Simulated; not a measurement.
# Sr2NBr, a composed functional: a self-consistent calculation at fixed positions

Program: an electronic-structure code (development build), plane waves with its own PAW datasets. The cell matches entry 1528372 of the Crystallography Open Database, at 1.010 times its volume per atom.

## Input

Lengths are in Å, energies in eV and positions fractional. Keys for the starting density, mixing and convergence are left out.

```yaml
crystal:
  lattice:
    - [3.944795, 0.0, 0.0]
    - [-1.972398, 3.416295, 0.0]
    - [0.0, -2.277526, 7.302275]
  atoms:
    - { symbol: Sr, position: [0.2277, 0.4554, 0.6831] }
    - { symbol: Sr, position: [0.7723, 0.5446, 0.3169] }
    - { symbol: "N", position: [0.5, 0.0, 0.5] }
    - { symbol: Br, position: [0.0, 0.0, 0.0] }
kpoints:
  mp_grid: { grid: [5, 6, 3], shift: [0.5, 0.0, 0.0] }
magnetization:
  spin_polarized: false
scf:
  occupations: { method: cold, width: 0.1907 }
  lower_state_search: "off"
hamiltonian:
  pseudopotentials: { kind: paw }
  xc: { exchange: { slater: 0.73, b88: 0.27 }, correlation: pbesol }
basis:
  ecutwfc: 420
```

## Result

- Free energy: -9978.7352 eV per cell, -2494.6838 eV per atom (its zero depends on the PAW datasets)
- Energy extrapolated to zero smearing: -9978.7352 eV per cell
- Valence electrons: 32
- k-points at the start of the run: 46
- Spin: not polarised

Electrons near each atom are the smooth valence density's integral over a sphere (radii in Å: Sr 1.40, N 1.02, Br 1.40). The spheres may overlap, only waves up to 11 Å⁻¹ are summed, and the values aren't ionic charges.

| Atom | Electrons |
|---|---|
| Sr 1 | 8.11 |
| Sr 2 | 8.11 |
| N 3 | 4.61 |
| Br 4 | 6.08 |

Long-wave Fourier components of the smooth valence density, as its integral over the cell times exp(-iG·r), in electrons:

| h k l | d, Å | Re | Im |
|---|---|---|---|
| 0 0 1 | 7.302 | -5.81 | 0.00 |
| 0 0 2 | 3.651 | 0.41 | 0.00 |
| 1 0 0 | 3.376 | 1.04 | 0.00 |
| 0 1 -1 | 3.376 | 1.04 | 0.00 |
| 1 -1 0 | 3.376 | 1.04 | 0.00 |
| 1 0 -1 | 3.261 | -2.74 | 0.00 |
| 0 1 0 | 3.261 | -2.74 | 0.00 |
| 1 -1 1 | 3.261 | -2.74 | 0.00 |
| 1 0 1 | 2.899 | 13.7 | 0.00 |
| 0 1 -2 | 2.899 | 13.7 | 0.00 |
| 1 -1 -1 | 2.899 | 13.7 | 0.00 |
| 0 1 1 | 2.694 | 4.38 | 0.00 |
| 1 0 -2 | 2.694 | 4.38 | 0.00 |
| 1 -1 2 | 2.694 | 4.38 | 0.00 |

This state isn't known to be the ground state.
